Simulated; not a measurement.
# Mg3Ca, r2SCAN: a self-consistent calculation at fixed positions

Program: an electronic-structure code (development build), plane waves with its own PAW datasets. The cell is a known structure type with other elements put in, then strained and with its atoms displaced. It was generated, and needn't be a real material.

## Input

Lengths are in Å, energies in eV and positions fractional. Keys for the starting density, mixing and convergence are left out.

```yaml
crystal:
  lattice:
    - [0.011619, 3.635248, 3.651533]
    - [3.663345, -0.016911, 3.680063]
    - [3.634827, 3.63526, 0.011607]
  atoms:
    - { symbol: Mg, position: [0.500286, 0.509589, 0.505154] }
    - { symbol: Ca, position: [0.994123, 0.015378, 0.97867] }
    - { symbol: Mg, position: [0.263031, 0.223054, 0.23639] }
    - { symbol: Mg, position: [0.718641, 0.763205, 0.783136] }
kpoints:
  mp_grid: { grid: [4, 4, 4], shift: [0.5, 0.5, 0.0] }
magnetization:
  spin_polarized: false
scf:
  occupations: { method: fermi_dirac }
  lower_state_search: "off"
hamiltonian:
  pseudopotentials: { kind: paw }
  xc: r2scan
basis:
  ecutwfc: 500
```

## Result

- Free energy: -7600.9805 eV per cell, -1900.2451 eV per atom (its zero depends on the PAW datasets)
- Energy extrapolated to zero smearing: -7600.9533 eV per cell
- Valence electrons: 40
- k-points at the start of the run: 32
- Spin: not polarised

Electrons near each atom are the smooth valence density's integral over a sphere (radii in Å: Mg 1.40, Ca 1.40). The spheres may overlap, only waves up to 11 Å⁻¹ are summed, and the values aren't ionic charges.

| Atom | Electrons |
|---|---|
| Mg 1 | 8.87 |
| Ca 2 | 8.50 |
| Mg 3 | 8.90 |
| Mg 4 | 8.90 |

Long-wave Fourier components of the smooth valence density, as its integral over the cell times exp(-iG·r), in electrons:

| h k l | d, Å | Re | Im |
|---|---|---|---|
| 0 1 0 | 4.242 | 0.96 | -0.10 |
| 1 1 1 | 4.216 | -3.24 | 1.21 |
| 1 0 0 | 4.198 | -3.35 | 0.14 |
| 0 0 1 | 4.198 | 1.23 | 1.06 |
| 1 1 0 | 3.660 | -1.17 | -2.41 |
| 1 0 1 | 3.644 | -1.34 | 0.89 |
| 0 1 1 | 3.643 | -0.70 | -0.20 |
| 1 2 1 | 2.596 | 24.1 | -0.07 |
| 0 1 -1 | 2.588 | 24.4 | 0.07 |
| 1 -1 0 | 2.582 | 24.0 | 1.21 |
| 2 1 1 | 2.576 | 24.4 | 1.17 |
| 1 1 2 | 2.570 | 23.8 | -0.11 |
| 1 0 -1 | 2.568 | 23.8 | 1.23 |
| 1 2 0 | 2.216 | -3.26 | -0.10 |

This state isn't known to be the ground state.
